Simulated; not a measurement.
# Hg2I4S8, a composed functional: a self-consistent calculation at fixed positions

Program: an electronic-structure code (development build), plane waves with its own PAW datasets. The cell is a known structure type with other elements put in, then strained and with its atoms displaced. It was generated, and needn't be a real material.

## Input

Lengths are in Å, energies in eV and positions fractional. Keys for the starting density, mixing and convergence are left out.

```yaml
crystal:
  lattice:
    - [-0.086562, 5.739292, 5.680396]
    - [5.631477, -0.238359, 5.832192]
    - [5.403883, 5.663495, -0.010766]
  atoms:
    - { symbol: Hg, position: [0.970256, 0.048816, 0.998048] }
    - { symbol: Hg, position: [0.261075, 0.265673, 0.252831] }
    - { symbol: I, position: [0.656117, 0.626757, 0.605066] }
    - { symbol: I, position: [0.139759, 0.648082, 0.594631] }
    - { symbol: I, position: [0.643586, 0.634984, 0.105266] }
    - { symbol: I, position: [0.63833, 0.149748, 0.615531] }
    - { symbol: S, position: [0.390868, 0.390168, 0.391513] }
    - { symbol: S, position: [0.42937, 0.862209, 0.835986] }
    - { symbol: S, position: [0.413561, 0.408809, 0.799435] }
    - { symbol: S, position: [0.886198, 0.413367, 0.853426] }
    - { symbol: S, position: [0.816325, 0.4024, 0.393965] }
    - { symbol: S, position: [0.845898, 0.884559, 0.867338] }
    - { symbol: S, position: [0.384852, 0.84792, 0.405261] }
    - { symbol: S, position: [0.9119, 0.853196, 0.401362] }
kpoints:
  mp_grid: { grid: [3, 3, 3], shift: [0.0, 0.5, 0.5] }
magnetization:
  spin_polarized: false
scf:
  occupations: { method: gaussian, width: 0.0561 }
  lower_state_search: "off"
hamiltonian:
  pseudopotentials: { kind: paw }
  xc:
    exchange: { pbe: { weight: 1.0, kappa: 0.951, mu: 0.2101 } }
    correlation: pbesol
basis:
  ecutwfc: 420
```

## Result

- Free energy: -64924.1183 eV per cell, -4637.4370 eV per atom (its zero depends on the PAW datasets)
- Energy extrapolated to zero smearing: -64924.1104 eV per cell
- Valence electrons: 156
- k-points at the start of the run: 14
- Spin: not polarised

Electrons near each atom are the smooth valence density's integral over a sphere (radii in Å: Hg 1.40, I 1.40, S 1.32). The spheres may overlap, only waves up to 11 Å⁻¹ are summed, and the values aren't ionic charges.

| Atom | Electrons |
|---|---|
| Hg 1 | 18.51 |
| Hg 2 | 18.47 |
| I 3 | 15.04 |
| I 4 | 15.01 |
| I 5 | 14.94 |
| I 6 | 15.00 |
| S 7 | 5.24 |
| S 8 | 5.16 |
| S 9 | 5.24 |
| S 10 | 5.24 |
| S 11 | 5.34 |
| S 12 | 5.20 |
| S 13 | 5.17 |
| S 14 | 5.26 |

Long-wave Fourier components of the smooth valence density, as its integral over the cell times exp(-iG·r), in electrons:

| h k l | d, Å | Re | Im |
|---|---|---|---|
| 0 1 0 | 6.832 | -8.63 | 2.39 |
| 1 0 0 | 6.598 | -4.83 | 12.7 |
| 0 0 1 | 6.474 | -11.3 | 5.27 |
| 1 1 1 | 6.465 | -5.30 | -6.07 |
| 1 0 1 | 5.812 | -2.44 | 5.19 |
| 1 1 0 | 5.759 | 2.99 | 0.35 |
| 0 1 1 | 5.553 | 3.43 | -3.25 |
| 0 1 -1 | 4.147 | 31.0 | -6.78 |
| 1 -1 0 | 4.130 | 29.3 | 2.43 |
| 1 2 1 | 4.046 | 29.3 | -8.01 |
| 2 1 1 | 4.037 | 30.1 | -7.12 |
| 1 0 -1 | 3.951 | 31.7 | 5.82 |
| 1 1 2 | 3.910 | 30.1 | -5.52 |
| 1 -1 1 | 3.578 | 29.2 | -16.5 |

This state isn't known to be the ground state.
